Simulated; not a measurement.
# Zr2W4, PBEsol: a self-consistent calculation at fixed positions

Program: an electronic-structure code (development build), plane waves with its own PAW datasets. The cell is a known structure type with other elements put in, at an estimated volume. It was generated, and needn't be a real material.

## Input

Lengths are in Å, energies in eV and positions fractional. Keys for the starting density, mixing and convergence are left out.

```yaml
crystal:
  lattice:
    - [0.0, 3.711641, 3.711641]
    - [3.711641, 0.0, 3.711641]
    - [3.711641, 3.711641, 0.0]
  atoms:
    - { symbol: Zr, position: [0.0, 0.0, 0.0] }
    - { symbol: Zr, position: [0.25, 0.25, 0.25] }
    - { symbol: W, position: [0.625, 0.625, 0.625] }
    - { symbol: W, position: [0.125, 0.625, 0.625] }
    - { symbol: W, position: [0.625, 0.625, 0.125] }
    - { symbol: W, position: [0.625, 0.125, 0.625] }
kpoints:
  mp_grid: { grid: [4, 4, 4], shift: [0.0, 0.0, 0.0] }
magnetization:
  spin_polarized: false
scf:
  occupations: { method: fermi_dirac, width: 0.047 }
  lower_state_search: "off"
hamiltonian:
  pseudopotentials: { kind: paw }
  xc: pbesol
basis:
  ecutwfc: 420
```

## Result

- Free energy: -49284.1585 eV per cell, -8214.0264 eV per atom (its zero depends on the PAW datasets)
- Energy extrapolated to zero smearing: -49284.1576 eV per cell
- Valence electrons: 80
- k-points at the start of the run: 8
- Spin: not polarised

Electrons near each atom are the smooth valence density's integral over a sphere (radii in Å: Zr 1.40, W 1.40). The spheres may overlap, only waves up to 11 Å⁻¹ are summed, and the values aren't ionic charges.

| Atom | Electrons |
|---|---|
| Zr 1 | 10.16 |
| Zr 2 | 10.16 |
| W 3 | 12.92 |
| W 4 | 12.92 |
| W 5 | 12.92 |
| W 6 | 12.92 |

Long-wave Fourier components of the smooth valence density, as its integral over the cell times exp(-iG·r), in electrons:

| h k l | d, Å | Re | Im |
|---|---|---|---|
| 1 1 1 | 4.286 | -5.96 | -5.96 |
| 0 0 1 | 4.286 | -5.96 | 5.96 |
| 0 1 0 | 4.286 | -5.96 | 5.96 |
| 1 0 0 | 4.286 | -5.96 | 5.96 |
| 1 1 2 | 2.624 | 9.97 | 0.00 |
| 1 -1 0 | 2.624 | 9.97 | 0.00 |
| 0 1 -1 | 2.624 | 9.97 | 0.00 |
| 1 0 -1 | 2.624 | 9.97 | 0.00 |
| 1 2 1 | 2.624 | 9.97 | 0.00 |
| 2 1 1 | 2.624 | 9.97 | 0.00 |
| 0 2 1 | 2.238 | 10.6 | 10.6 |
| 1 2 2 | 2.238 | 10.6 | -10.6 |
| 2 0 1 | 2.238 | 10.6 | 10.6 |
| 2 1 2 | 2.238 | 10.6 | -10.6 |

This state isn't known to be the ground state.
